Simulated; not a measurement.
# K2Se4Nb2, r2SCAN with spin-orbit coupling: a self-consistent calculation at fixed positions

Program: an electronic-structure code (development build), plane waves with its own PAW datasets. The cell is strained, with displaced atoms. It was generated, and needn't be a real material.

## Input

Lengths are in Å, energies in eV and positions fractional. Keys for the starting density, mixing and convergence are left out.

```yaml
crystal:
  lattice:
    - [3.479313, 0.04369, -0.051221]
    - [-1.70182, 3.040274, 0.009633]
    - [-0.250805, -0.090335, 17.045157]
  atoms:
    - { symbol: K, position: [0.975284, 0.986743, 0.00063] }
    - { symbol: K, position: [0.990974, 0.985281, 0.508289] }
    - { symbol: Se, position: [0.292767, 0.661655, 0.146066] }
    - { symbol: Se, position: [0.643433, 0.326583, 0.65526] }
    - { symbol: Se, position: [0.315741, 0.700293, 0.345273] }
    - { symbol: Se, position: [0.690275, 0.364136, 0.852305] }
    - { symbol: Nb, position: [0.990626, 0.00826, 0.248576], spin: 1, spin_axis: [-0.01471, -0.0053, 0.99988] }
    - { symbol: Nb, position: [0.994399, 0.001301, 0.748143], spin: 1, spin_axis: [-0.01471, -0.0053, 0.99988] }
kpoints:
  mp_grid: { grid: [6, 6, 1], shift: [0.0, 0.5, 0.0] }
magnetization:
  noncollinear: true
  spin_orbit: true
scf:
  occupations: { method: fermi_dirac, width: 0.0534 }
hamiltonian:
  pseudopotentials: { kind: paw_fr }
  xc: r2scan
basis:
  ecutwfc: 500
```

## Result

- Free energy: -34108.7131 eV per cell, -4263.5891 eV per atom (its zero depends on the PAW datasets)
- Energy extrapolated to zero smearing: -34108.7130 eV per cell
- Valence electrons: 108
- k-points at the start of the run: 36
- Spin: spinor wavefunctions, with every site's spin moment under 0.01 μB

Electrons near each atom are the smooth valence density's integral over a sphere (radii in Å: K 1.40, Se 1.40, Nb 1.40). The spheres may overlap, only waves up to 11 Å⁻¹ are summed, and the values aren't ionic charges.

| Atom | Electrons |
|---|---|
| K 1 | 7.90 |
| K 2 | 7.88 |
| Se 3 | 15.21 |
| Se 4 | 15.32 |
| Se 5 | 15.25 |
| Se 6 | 15.19 |
| Nb 7 | 11.29 |
| Nb 8 | 11.33 |

Long-wave Fourier components of the smooth valence density, as its integral over the cell times exp(-iG·r), in electrons:

| h k l | d, Å | Re | Im |
|---|---|---|---|
| 0 0 1 | 17.039 | 1.30 | 0.54 |
| 0 0 2 | 8.520 | -27.0 | -1.44 |
| 0 0 3 | 5.680 | 1.46 | 0.48 |
| 0 0 4 | 4.260 | -10.8 | -1.01 |
| 0 0 5 | 3.408 | -5.91 | 1.27 |
| 0 1 0 | 3.061 | 2.40 | 2.27 |
| 1 0 0 | 3.056 | 5.68 | -0.08 |
| 1 0 -1 | 3.024 | 33.9 | 3.67 |
| 0 1 -1 | 3.018 | -33.5 | 2.58 |
| 0 1 1 | 3.008 | 27.2 | -2.09 |
| 1 0 1 | 2.992 | -29.6 | -1.62 |
| 1 -1 0 | 2.992 | -1.60 | -3.20 |
| 1 -1 -1 | 2.957 | -29.0 | -4.06 |
| 1 -1 1 | 2.937 | 27.9 | 6.26 |

This state isn't known to be the ground state.
